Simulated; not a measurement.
# Si2Hg, PBEsol: a self-consistent calculation at fixed positions

Program: an electronic-structure code (development build), plane waves with its own PAW datasets. The cell is a known structure type with other elements put in, at an estimated volume. It was generated, and needn't be a real material.

## Input

Lengths are in Å, energies in eV and positions fractional. Keys for the starting density, mixing and convergence are left out.

```yaml
crystal:
  lattice:
    - [3.694182, 0.0, 0.0]
    - [-1.847091, 3.199256, 0.0]
    - [0.0, 0.0, 4.293177]
  atoms:
    - { symbol: Si, position: [0.3333, 0.6667, 0.5] }
    - { symbol: Si, position: [0.6666, 0.3333, 0.5] }
    - { symbol: Hg, position: [0.0, 0.0, 0.0] }
kpoints:
  mp_grid: { grid: [6, 6, 4], shift: [0.0, 0.0, 0.5] }
magnetization:
  spin_polarized: false
scf:
  occupations: { method: cold, width: 0.0157 }
  lower_state_search: "off"
hamiltonian:
  pseudopotentials: { kind: paw }
  xc: pbesol
basis:
  ecutwfc: 420
```

## Result

- Free energy: -14909.0371 eV per cell, -4969.6790 eV per atom (its zero depends on the PAW datasets)
- Energy extrapolated to zero smearing: -14909.0370 eV per cell
- Valence electrons: 28
- k-points at the start of the run: 26
- Spin: not polarised

Electrons near each atom are the smooth valence density's integral over a sphere (radii in Å: Si 1.40, Hg 1.40). The spheres may overlap, only waves up to 11 Å⁻¹ are summed, and the values aren't ionic charges.

| Atom | Electrons |
|---|---|
| Si 1 | 3.99 |
| Si 2 | 3.99 |
| Hg 3 | 18.65 |

Long-wave Fourier components of the smooth valence density, as its integral over the cell times exp(-iG·r), in electrons:

| h k l | d, Å | Re | Im |
|---|---|---|---|
| 0 0 1 | 4.293 | 11.3 | 0.00 |
| 0 1 0 | 3.199 | 11.9 | 0.00 |
| 1 0 0 | 3.199 | 11.9 | 0.00 |
| 1 -1 0 | 3.199 | 11.9 | 0.00 |
| 0 1 1 | 2.565 | 11.4 | 0.00 |
| 0 1 -1 | 2.565 | 11.4 | 0.00 |
| 1 0 1 | 2.565 | 11.4 | 0.00 |
| 1 0 -1 | 2.565 | 11.4 | 0.00 |
| 1 -1 1 | 2.565 | 11.4 | 0.00 |
| 1 -1 -1 | 2.565 | 11.4 | 0.00 |
| 0 0 2 | 2.147 | 9.21 | 0.00 |
| 1 1 0 | 1.847 | 6.44 | 0.00 |
| 1 -2 0 | 1.847 | 6.44 | 0.00 |
| 2 -1 0 | 1.847 | 6.44 | 0.00 |

This state isn't known to be the ground state.
